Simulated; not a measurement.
# Zr4N4Se2, PBE0: a self-consistent calculation at fixed positions

Program: an electronic-structure code (development build), plane waves with its own PAW datasets. The cell is a known structure type with other elements put in, at an estimated volume. It was generated, and needn't be a real material.

## Input

Lengths are in Å, energies in eV and positions fractional. Keys for the starting density, mixing and convergence are left out.

```yaml
crystal:
  lattice:
    - [3.700224, 0.0, 0.0]
    - [-1.850112, 3.20449, 0.0]
    - [0.0, 0.0, 13.13472]
  atoms:
    - { symbol: Zr, position: [0.3333, 0.6667, 0.8975] }
    - { symbol: Zr, position: [0.6666, 0.3333, 0.3975] }
    - { symbol: Zr, position: [0.3333, 0.6667, 0.6025] }
    - { symbol: Zr, position: [0.6667, 0.3334, 0.1025] }
    - { symbol: "N", position: [0.3333, 0.6667, 0.0809] }
    - { symbol: "N", position: [0.6666, 0.3333, 0.5809] }
    - { symbol: "N", position: [0.3333, 0.6667, 0.4191] }
    - { symbol: "N", position: [0.6667, 0.3334, 0.9191] }
    - { symbol: Se, position: [0.0, 0.0, 0.25] }
    - { symbol: Se, position: [0.0, 0.0, 0.75] }
kpoints:
  mp_grid: { grid: [3, 3, 1], shift: [0, 0, 0] }
magnetization:
  spin_polarized: false
scf:
  occupations: { method: fermi_dirac }
hamiltonian:
  pseudopotentials: { kind: paw }
  xc: pbe0
basis:
  ecutwfc: 420
```

## Result

The hybrid ran on the mesh above. Its free energy and density were then corrected to a 6×6×2 mesh, by adding the change that a PBE run showed between the two meshes.

- Free energy: -29236.3389 eV per cell, -2923.6339 eV per atom (its zero depends on the PAW datasets)
- Valence electrons: 100
- k-points at the start of the run: 4
- Spin: not polarised

Electrons near each atom are the smooth valence density's integral over a sphere (radii in Å: Zr 1.40, N 1.02, Se 1.40). The spheres may overlap, only waves up to 11 Å⁻¹ are summed, and the values aren't ionic charges.

| Atom | Electrons |
|---|---|
| Zr 1 | 10.06 |
| Zr 2 | 10.06 |
| Zr 3 | 10.06 |
| Zr 4 | 10.06 |
| N 5 | 4.98 |
| N 6 | 4.98 |
| N 7 | 4.98 |
| N 8 | 4.98 |
| Se 9 | 15.25 |
| Se 10 | 15.25 |

Long-wave Fourier components of the smooth valence density, as its integral over the cell times exp(-iG·r), in electrons:

| h k l | d, Å | Re | Im |
|---|---|---|---|
| 0 0 2 | 6.567 | -8.33 | 0.00 |
| 0 0 4 | 3.284 | -5.19 | 0.00 |
| 0 1 0 | 3.204 | 2.69 | 0.00 |
| 1 0 0 | 3.204 | 2.69 | 0.00 |
| 1 -1 0 | 3.204 | 2.69 | -0.01 |
| 0 1 1 | 3.113 | -6.47 | 0.00 |
| 0 1 -1 | 3.113 | 6.46 | 0.00 |
| 1 0 1 | 3.113 | 6.47 | 0.00 |
| 1 0 -1 | 3.113 | -6.46 | 0.00 |
| 1 -1 1 | 3.113 | -6.46 | 0.00 |
| 1 -1 -1 | 3.113 | 6.46 | 0.00 |
| 0 1 2 | 2.880 | -28.1 | 0.00 |
| 0 1 -2 | 2.880 | -28.1 | 0.00 |
| 1 0 2 | 2.880 | -28.1 | 0.00 |

This state isn't known to be the ground state.
